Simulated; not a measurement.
# Sn2Y2Au2, a composed functional: a self-consistent calculation at fixed positions

Program: an electronic-structure code (development build), plane waves with its own PAW datasets. The cell is strained, with displaced atoms. It was generated, and needn't be a real material.

## Input

Lengths are in Å, energies in eV and positions fractional. Keys for the starting density, mixing and convergence are left out.

```yaml
crystal:
  lattice:
    - [2.3462, 4.066449, -2.5e-05]
    - [-2.352478, 4.070074, 0.012868]
    - [-0.020505, 0.011794, 7.498141]
  atoms:
    - { symbol: Sn, position: [0.650726, 0.674384, 0.477042] }
    - { symbol: Sn, position: [0.332635, 0.344282, 0.969951] }
    - { symbol: "Y", position: [0.005195, 0.984737, 0.251033] }
    - { symbol: "Y", position: [0.01357, 0.001372, 0.743021] }
    - { symbol: Au, position: [0.655355, 0.671573, 0.07268] }
    - { symbol: Au, position: [0.330453, 0.344723, 0.568691] }
kpoints:
  mp_grid: { grid: [5, 5, 3], shift: [0.0, 0.0, 0.5] }
magnetization:
  spin_polarized: false
scf:
  occupations: { method: fermi_dirac }
  lower_state_search: "off"
hamiltonian:
  pseudopotentials: { kind: paw }
  xc: { exchange: r2scan, correlation: pbe }
basis:
  ecutwfc: 500
```

## Result

- Free energy: -46123.6436 eV per cell, -7687.2739 eV per atom (its zero depends on the PAW datasets)
- Energy extrapolated to zero smearing: -46123.6287 eV per cell
- Valence electrons: 88
- k-points at the start of the run: 38
- Spin: not polarised

Electrons near each atom are the smooth valence density's integral over a sphere (radii in Å: Sn 1.40, Y 1.40, Au 1.40). The spheres may overlap, only waves up to 11 Å⁻¹ are summed, and the values aren't ionic charges.

| Atom | Electrons |
|---|---|
| Sn 1 | 12.38 |
| Sn 2 | 12.36 |
| Y 3 | 8.79 |
| Y 4 | 8.80 |
| Au 5 | 17.95 |
| Au 6 | 17.97 |

Long-wave Fourier components of the smooth valence density, as the integral over the cell of the density times exp(-iG·r), in electrons:

| h k l | d, Å | Re | Im |
|---|---|---|---|
| 0 0 1 | 7.498 | -0.74 | 0.15 |
| 0 1 0 | 4.072 | -11.5 | 2.00 |
| 1 1 0 | 4.068 | -8.61 | -0.07 |
| 1 0 0 | 4.066 | -12.3 | -2.08 |
| 0 0 2 | 3.749 | 22.8 | -15.7 |
| 0 1 1 | 3.588 | 13.2 | 4.16 |
| 1 1 1 | 3.580 | -12.4 | -5.01 |
| 1 0 -1 | 3.579 | -13.1 | 4.68 |
| 1 1 -1 | 3.571 | 11.8 | -5.05 |
| 1 0 1 | 3.570 | 12.5 | 5.69 |
| 0 1 -1 | 3.569 | -13.3 | 5.54 |
| 0 1 2 | 2.767 | -22.5 | 5.94 |
| 1 1 2 | 2.761 | -22.8 | 5.48 |
| 1 0 -2 | 2.761 | -24.7 | -6.09 |

This state isn't known to be the ground state.
